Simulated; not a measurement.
# OB2, a composed functional: a self-consistent calculation at fixed positions

Program: an electronic-structure code (development build), plane waves with its own PAW datasets. The cell is a known structure type with other elements put in, at an estimated volume. It was generated, and needn't be a real material.

## Input

Lengths are in Å, energies in eV and positions fractional. Keys for the starting density, mixing and convergence are left out.

```yaml
crystal:
  lattice:
    - [1.350534, 2.339194, 0.0]
    - [-1.350534, 2.339194, 0.0]
    - [0.0, 0.0, 3.018337]
  atoms:
    - { symbol: O, position: [0.0, 0.0, 0.0] }
    - { symbol: B, position: [0.3333, 0.3334, 0.5] }
    - { symbol: B, position: [0.6666, 0.6667, 0.5] }
kpoints:
  mp_grid: { grid: [8, 8, 6], shift: [0.0, 0.0, 0.0] }
magnetization:
  spin_polarized: false
scf:
  occupations: { method: fermi_dirac }
  lower_state_search: "off"
hamiltonian:
  pseudopotentials: { kind: paw }
  xc: { exchange: r2scan, correlation: pbe }
basis:
  ecutwfc: 500
```

## Result

- Free energy: -874.4288 eV per cell, -291.4763 eV per atom (its zero depends on the PAW datasets)
- Energy extrapolated to zero smearing: -874.4059 eV per cell
- Valence electrons: 12
- k-points at the start of the run: 84
- Spin: not polarised

Electrons near each atom are the smooth valence density's integral over a sphere (radii in Å: O 0.95, B 1.15). The spheres may overlap, only waves up to 11 Å⁻¹ are summed, and the values aren't ionic charges.

| Atom | Electrons |
|---|---|
| O 1 | 5.51 |
| B 2 | 3.60 |
| B 3 | 3.60 |

Long-wave Fourier components of the smooth valence density, as its integral over the cell times exp(-iG·r), in electrons:

| h k l | d, Å | Re | Im |
|---|---|---|---|
| 0 0 1 | 3.018 | 1.44 | 0.00 |
| 1 1 0 | 2.339 | 2.75 | 0.00 |
| 0 1 0 | 2.339 | 2.75 | 0.00 |
| 1 0 0 | 2.339 | 2.75 | 0.00 |
| 1 1 1 | 1.849 | 3.07 | 0.00 |
| 1 1 -1 | 1.849 | 3.07 | 0.00 |
| 0 1 1 | 1.849 | 3.07 | 0.00 |
| 0 1 -1 | 1.849 | 3.07 | 0.00 |
| 1 0 1 | 1.849 | 3.07 | 0.00 |
| 1 0 -1 | 1.849 | 3.07 | 0.00 |
| 0 0 2 | 1.509 | 2.53 | 0.00 |
| 1 2 0 | 1.351 | 1.08 | 0.00 |
| 2 1 0 | 1.351 | 1.08 | 0.00 |
| 1 -1 0 | 1.351 | 1.08 | 0.00 |

This state isn't known to be the ground state.
